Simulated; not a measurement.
# O6CoAuSr2, HSE06: a self-consistent calculation at fixed positions

Program: an electronic-structure code (development build), plane waves with its own PAW datasets. The cell is a known structure type with other elements put in, then strained and with its atoms displaced. It was generated, and needn't be a real material.

## Input

Lengths are in Å, energies in eV and positions fractional. Keys for the starting density, mixing and convergence are left out.

```yaml
crystal:
  lattice:
    - [-0.01444, 5.683524, 0.01384]
    - [5.704489, -0.01444, 0.00097]
    - [2.844331, 2.824651, -4.050898]
  atoms:
    - { symbol: O, position: [0.234363, 0.294628, 0.00111] }
    - { symbol: O, position: [0.290439, 0.76285, 0.007079] }
    - { symbol: O, position: [0.764837, 0.689388, 0.022348] }
    - { symbol: O, position: [0.719449, 0.213896, 0.990262] }
    - { symbol: Co, position: [0.026358, 0.978024, 0.988162] }
    - { symbol: Au, position: [0.511896, 0.50373, 0.990784] }
    - { symbol: Sr, position: [0.757713, 0.255, 0.485558] }
    - { symbol: Sr, position: [0.245835, 0.746178, 0.490644] }
    - { symbol: O, position: [0.266229, 0.278965, 0.469421] }
    - { symbol: O, position: [0.731547, 0.720411, 0.523338] }
kpoints:
  mp_grid: { grid: [2, 2, 3], shift: [0, 0, 0] }
magnetization:
  spin_polarized: false
scf:
  occupations: { method: cold, width: 0.2178 }
hamiltonian:
  pseudopotentials: { kind: paw }
  xc: hse06
basis:
  ecutwfc: 420
```

## Result

The hybrid ran on the mesh above. Its free energy and density were then corrected to a 4×4×5 mesh, by adding the change that a PBE run showed between the two meshes.

- Free energy: -28769.0082 eV per cell, -2876.9008 eV per atom (its zero depends on the PAW datasets)
- Valence electrons: 92
- k-points at the start of the run: 8
- Spin: not polarised

Electrons near each atom are the smooth valence density's integral over a sphere (radii in Å: O 0.95, Co 1.39, Au 1.40, Sr 1.40). The spheres may overlap, only waves up to 11 Å⁻¹ are summed, and the values aren't ionic charges.

| Atom | Electrons |
|---|---|
| O 1 | 5.67 |
| O 2 | 5.72 |
| O 3 | 5.73 |
| O 4 | 5.61 |
| Co 5 | 16.27 |
| Au 6 | 18.84 |
| Sr 7 | 7.99 |
| Sr 8 | 7.98 |
| O 9 | 5.69 |
| O 10 | 5.71 |

Long-wave Fourier components of the smooth valence density, as its integral over the cell times exp(-iG·r), in electrons:

| h k l | d, Å | Re | Im |
|---|---|---|---|
| 0 1 0 | 4.668 | -4.84 | 2.26 |
| 0 1 1 | 4.666 | -1.01 | 2.79 |
| 1 0 0 | 4.666 | -2.63 | -1.18 |
| 1 0 1 | 4.645 | -2.62 | -1.15 |
| 0 0 1 | 4.058 | 25.9 | -0.01 |
| 1 -1 0 | 4.036 | 24.3 | -4.10 |
| 1 1 1 | 4.016 | 24.9 | 0.38 |
| 1 -1 -1 | 2.866 | 21.4 | -5.08 |
| 1 1 0 | 2.860 | 22.7 | -1.75 |
| 1 -1 1 | 2.857 | 21.8 | -2.46 |
| 0 2 1 | 2.852 | 24.1 | 3.64 |
| 1 1 2 | 2.849 | 21.7 | 3.64 |
| 2 0 1 | 2.842 | 23.7 | -2.28 |
| 1 0 -1 | 2.447 | 2.17 | -1.36 |

This state isn't known to be the ground state.
